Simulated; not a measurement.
# Cr6Ta2, a composed functional: a self-consistent calculation at fixed positions

Program: an electronic-structure code (development build), plane waves with its own PAW datasets. The cell is a known structure type with other elements put in, at an estimated volume. It was generated, and needn't be a real material.

## Input

Lengths are in Å, energies in eV and positions fractional. Keys for the starting density, mixing and convergence are left out.

```yaml
crystal:
  lattice:
    - [4.71140709, 0.0, 0.0]
    - [0.0, 4.71140709, 0.0]
    - [0.0, 0.0, 4.71140709]
  atoms:
    - { symbol: Cr, position: [0.25, 0.0, 0.5] }
    - { symbol: Cr, position: [0.5, 0.75, 0.0] }
    - { symbol: Cr, position: [0.75, 0.0, 0.5] }
    - { symbol: Cr, position: [0.5, 0.25, 0.0] }
    - { symbol: Cr, position: [0.0, 0.5, 0.75] }
    - { symbol: Cr, position: [0.0, 0.5, 0.25] }
    - { symbol: Ta, position: [0.0, 0.0, 0.0] }
    - { symbol: Ta, position: [0.5, 0.5, 0.5] }
kpoints:
  mp_grid: { grid: [4, 4, 4], shift: [0.0, 0.0, 0.0] }
magnetization:
  spin_polarized: false
scf:
  occupations: { method: fermi_dirac }
  lower_state_search: "off"
hamiltonian:
  pseudopotentials: { kind: paw }
  xc: { exchange: { b88: 0.16, rpbe: 0.84 }, correlation: lyp }
basis:
  ecutwfc: 420
```

## Result

- Free energy: -40168.4720 eV per cell, -5021.0590 eV per atom (its zero depends on the PAW datasets)
- Energy extrapolated to zero smearing: -40168.3417 eV per cell
- Valence electrons: 110
- k-points at the start of the run: 10
- Spin: not polarised

Electrons near each atom are the smooth valence density's integral over a sphere (radii in Å: Cr 1.40, Ta 1.40). The spheres may overlap, only waves up to 11 Å⁻¹ are summed, and the values aren't ionic charges.

| Atom | Electrons |
|---|---|
| Cr 1 | 13.90 |
| Cr 2 | 13.90 |
| Cr 3 | 13.90 |
| Cr 4 | 13.90 |
| Cr 5 | 13.90 |
| Cr 6 | 13.90 |
| Ta 7 | 11.71 |
| Ta 8 | 11.71 |

Long-wave Fourier components of the smooth valence density, as its integral over the cell times exp(-iG·r), in electrons:

| h k l | d, Å | Re | Im |
|---|---|---|---|
| 0 1 1 | 3.332 | -5.29 | 0.00 |
| 0 1 -1 | 3.332 | -5.29 | 0.00 |
| 1 0 1 | 3.332 | -5.29 | 0.00 |
| 1 0 -1 | 3.332 | -5.29 | 0.00 |
| 1 1 0 | 3.332 | -5.29 | 0.00 |
| 1 -1 0 | 3.332 | -5.29 | 0.00 |
| 0 0 2 | 2.356 | 24.9 | 0.00 |
| 0 2 0 | 2.356 | 24.9 | 0.00 |
| 2 0 0 | 2.356 | 24.9 | 0.00 |
| 0 1 2 | 2.107 | 27.8 | 0.00 |
| 0 1 -2 | 2.107 | 27.8 | 0.00 |
| 0 2 1 | 2.107 | -27.8 | 0.00 |
| 0 2 -1 | 2.107 | -27.8 | 0.00 |
| 1 0 2 | 2.107 | -27.8 | 0.00 |

This state isn't known to be the ground state.
